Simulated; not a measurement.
# In5NiLi, a composed functional: a self-consistent calculation at fixed positions

Program: an electronic-structure code (development build), plane waves with its own PAW datasets. The cell is a known structure type with other elements put in, then strained and with its atoms displaced. It was generated, and needn't be a real material.

## Input

Lengths are in Å, energies in eV and positions fractional. Keys for the starting density, mixing and convergence are left out.

```yaml
crystal:
  lattice:
    - [4.5419, -0.009402, 0.001756]
    - [-0.009402, 4.533778, -0.002577]
    - [0.002814, -0.004129, 7.196055]
  atoms:
    - { symbol: In, position: [0.494308, 0.480206, 0.979251] }
    - { symbol: Ni, position: [0.00142, 0.973044, 0.495853] }
    - { symbol: In, position: [0.476139, 0.998198, 0.297752] }
    - { symbol: In, position: [0.990966, 0.462238, 0.304926] }
    - { symbol: In, position: [0.514604, 0.023457, 0.696284] }
    - { symbol: In, position: [0.980517, 0.474006, 0.681983] }
    - { symbol: Li, position: [0.95019, 0.011784, 0.000302] }
kpoints:
  mp_grid: { grid: [2, 2, 2], shift: [0, 0, 0] }
magnetization:
  spin_polarized: false
scf:
  occupations: { method: fermi_dirac }
hamiltonian:
  pseudopotentials: { kind: paw }
  xc: { exchange: pbe, correlation: pbe, exx: { coeff: 0.238 } }
basis:
  ecutwfc: 420
```

## Result

The hybrid ran on the mesh above. Its free energy and density were then corrected to a 4×4×3 mesh, by adding the change that a PBE run showed between the two meshes.

- Free energy: -34047.5884 eV per cell, -4863.9412 eV per atom (its zero depends on the PAW datasets)
- Valence electrons: 86
- k-points at the start of the run: 8
- Spin: not polarised

Electrons near each atom are the smooth valence density's integral over a sphere (radii in Å: In 1.40, Ni 1.38, Li 1.40). The spheres may overlap, only waves up to 11 Å⁻¹ are summed, and the values aren't ionic charges.

| Atom | Electrons |
|---|---|
| In 1 | 11.46 |
| Ni 2 | 17.80 |
| In 3 | 11.48 |
| In 4 | 11.53 |
| In 5 | 11.51 |
| In 6 | 11.56 |
| Li 7 | 2.56 |

Long-wave Fourier components of the smooth valence density, as its integral over the cell times exp(-iG·r), in electrons:

| h k l | d, Å | Re | Im |
|---|---|---|---|
| 0 0 1 | 7.196 | -19.0 | 0.57 |
| 1 0 0 | 4.542 | 8.22 | 1.41 |
| 0 1 0 | 4.534 | 8.33 | -4.01 |
| 1 0 1 | 3.842 | -25.9 | -1.90 |
| 1 0 -1 | 3.840 | -20.8 | 1.81 |
| 0 1 -1 | 3.838 | -21.7 | -0.49 |
| 0 1 1 | 3.834 | -19.9 | -3.73 |
| 0 0 2 | 3.598 | -1.14 | 1.45 |
| 1 -1 0 | 3.215 | -8.14 | -2.28 |
| 1 1 0 | 3.202 | -7.25 | 0.02 |
| 1 -1 1 | 2.937 | 6.15 | 3.06 |
| 1 -1 -1 | 2.934 | 5.31 | 1.55 |
| 1 1 -1 | 2.926 | 8.41 | -0.18 |
| 1 1 1 | 2.925 | 2.42 | 1.77 |

This state isn't known to be the ground state.
